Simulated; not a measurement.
# P8Li8, a composed functional: a self-consistent calculation at fixed positions

Program: an electronic-structure code (development build), plane waves with its own PAW datasets. The cell is a known structure type with other elements put in, then strained and with its atoms displaced. It was generated, and needn't be a real material.

## Input

Lengths are in Å, energies in eV and positions fractional. Keys for the starting density, mixing and convergence are left out.

```yaml
crystal:
  lattice:
    - [0.037877, -0.011103, 5.604404]
    - [4.852384, -4.843631, 2.843544]
    - [4.846608, 4.875732, -2.779603]
  atoms:
    - { symbol: P, position: [0.553161, 0.159921, 0.051103] }
    - { symbol: P, position: [0.209208, 0.445303, 0.164339] }
    - { symbol: P, position: [0.170169, 0.337927, 0.449303] }
    - { symbol: P, position: [0.003733, 0.04936, 0.339383] }
    - { symbol: P, position: [0.433358, 0.850147, 0.945084] }
    - { symbol: P, position: [0.771525, 0.560037, 0.844714] }
    - { symbol: P, position: [0.841788, 0.658067, 0.548192] }
    - { symbol: P, position: [0.01289, 0.947249, 0.664991] }
    - { symbol: Li, position: [0.952085, 0.195903, 0.965064] }
    - { symbol: Li, position: [0.654384, 0.529713, 0.192282] }
    - { symbol: Li, position: [0.694391, 0.301382, 0.538918] }
    - { symbol: Li, position: [0.489968, 0.96408, 0.301995] }
    - { symbol: Li, position: [0.047497, 0.800349, 0.047172] }
    - { symbol: Li, position: [0.34685, 0.452193, 0.810032] }
    - { symbol: Li, position: [0.309819, 0.690517, 0.460291] }
    - { symbol: Li, position: [0.499084, 0.044459, 0.694489] }
kpoints:
  mp_grid: { grid: [4, 3, 3], shift: [0.0, 0.0, 0.0] }
magnetization:
  spin_polarized: false
scf:
  occupations: { method: tetrahedron }
  lower_state_search: "off"
hamiltonian:
  pseudopotentials: { kind: paw }
  xc:
    exchange: { pbe: { weight: 1.0, kappa: 1.113, mu: 0.1653 } }
    correlation: lda
basis:
  ecutwfc: 420
```

## Result

- Free energy: -7753.5404 eV per cell, -484.5963 eV per atom (its zero depends on the PAW datasets)
- Valence electrons: 64
- k-points at the start of the run: 19
- Spin: not polarised

Electrons near each atom are the smooth valence density's integral over a sphere (radii in Å: P 1.39, Li 1.40). The spheres may overlap, only waves up to 11 Å⁻¹ are summed, and the values aren't ionic charges.

| Atom | Electrons |
|---|---|
| P 1 | 4.41 |
| P 2 | 4.40 |
| P 3 | 4.41 |
| P 4 | 4.38 |
| P 5 | 4.45 |
| P 6 | 4.36 |
| P 7 | 4.34 |
| P 8 | 4.41 |
| Li 9 | 2.67 |
| Li 10 | 2.64 |
| Li 11 | 2.66 |
| Li 12 | 2.67 |
| Li 13 | 2.66 |
| Li 14 | 2.67 |
| Li 15 | 2.67 |
| Li 16 | 2.66 |

Long-wave Fourier components of the smooth valence density, as its integral over the cell times exp(-iG·r), in electrons:

| h k l | d, Å | Re | Im |
|---|---|---|---|
| 0 0 1 | 6.884 | 0.20 | -0.27 |
| 0 1 0 | 6.838 | 0.23 | -0.44 |
| 1 1 0 | 4.880 | -0.82 | -0.12 |
| 1 1 -1 | 4.862 | -1.15 | -0.33 |
| 0 1 -1 | 4.854 | 3.22 | -0.31 |
| 0 1 1 | 4.849 | -2.87 | 0.19 |
| 1 0 0 | 4.845 | 0.81 | -0.79 |
| 1 0 -1 | 4.824 | -1.26 | 0.75 |
| 1 1 1 | 3.453 | -0.08 | -0.11 |
| 1 2 0 | 3.448 | 5.90 | -0.24 |
| 0 0 2 | 3.442 | 4.14 | 0.06 |
| 1 2 -1 | 3.442 | -0.64 | -0.46 |
| 1 0 1 | 3.441 | -5.47 | -0.13 |
| 1 1 -2 | 3.433 | -5.42 | 0.10 |

This state isn't known to be the ground state.
